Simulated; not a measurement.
# La3Mg3Tl3, ωPBEh: a self-consistent calculation at fixed positions

Program: an electronic-structure code (development build), plane waves with its own PAW datasets. The cell is strained, with displaced atoms. It was generated, and needn't be a real material.

## Input

Lengths are in Å, energies in eV and positions fractional. Keys for the starting density, mixing and convergence are left out.

```yaml
crystal:
  lattice:
    - [7.742675, 0.027556, -0.011834]
    - [-3.847473, 6.880681, -0.050544]
    - [-0.007238, -0.039873, 4.749173]
  atoms:
    - { symbol: La, position: [0.393328, 0.939445, 0.039352] }
    - { symbol: La, position: [0.550683, 0.551884, 0.95066] }
    - { symbol: La, position: [0.986477, 0.422274, 0.952219] }
    - { symbol: Mg, position: [0.776918, 0.994121, 0.443464] }
    - { symbol: Mg, position: [0.273061, 0.250255, 0.529586] }
    - { symbol: Mg, position: [0.988194, 0.778991, 0.491413] }
    - { symbol: Tl, position: [0.996468, 0.967002, 0.040011] }
    - { symbol: Tl, position: [0.684189, 0.278632, 0.510687] }
    - { symbol: Tl, position: [0.333401, 0.66195, 0.562224] }
kpoints:
  mp_grid: { grid: [2, 2, 2], shift: [0, 0, 0] }
magnetization:
  spin_polarized: false
scf:
  occupations: { method: fermi_dirac, width: 0.0473 }
hamiltonian:
  pseudopotentials: { kind: paw }
  xc: wpbeh
basis:
  ecutwfc: 420
```

## Result

The hybrid ran on the mesh above. Its free energy and density were then corrected to a 3×3×4 mesh, by adding the change that a PBE run showed between the two meshes.

- Free energy: -58832.4037 eV per cell, -6536.9337 eV per atom (its zero depends on the PAW datasets)
- Valence electrons: 102
- k-points at the start of the run: 8
- Spin: not polarised

Electrons near each atom are the smooth valence density's integral over a sphere (radii in Å: La 1.40, Mg 1.40, Tl 1.40). The spheres may overlap, only waves up to 11 Å⁻¹ are summed, and the values aren't ionic charges.

| Atom | Electrons |
|---|---|
| La 1 | 8.18 |
| La 2 | 8.17 |
| La 3 | 8.17 |
| Mg 4 | 9.01 |
| Mg 5 | 8.88 |
| Mg 6 | 8.97 |
| Tl 7 | 11.51 |
| Tl 8 | 11.51 |
| Tl 9 | 11.59 |

Long-wave Fourier components of the smooth valence density, as its integral over the cell times exp(-iG·r), in electrons:

| h k l | d, Å | Re | Im |
|---|---|---|---|
| 0 1 0 | 6.894 | 5.96 | 2.96 |
| 1 0 0 | 6.771 | 3.93 | -0.48 |
| 1 -1 0 | 6.731 | 1.84 | 1.34 |
| 0 0 1 | 4.749 | -14.0 | 2.69 |
| 1 1 0 | 3.964 | 17.4 | 9.64 |
| 0 1 -1 | 3.941 | -0.24 | 15.9 |
| 1 -2 0 | 3.940 | 11.7 | -4.08 |
| 1 0 -1 | 3.908 | -0.96 | 1.79 |
| 1 -1 1 | 3.890 | 1.81 | -3.62 |
| 0 1 1 | 3.881 | 1.55 | -6.87 |
| 2 -1 0 | 3.871 | 10.4 | -10.3 |
| 1 -1 -1 | 3.870 | 5.06 | 0.24 |
| 1 0 1 | 3.868 | 9.06 | -6.37 |
| 0 2 0 | 3.447 | -0.71 | 6.58 |

This state isn't known to be the ground state.
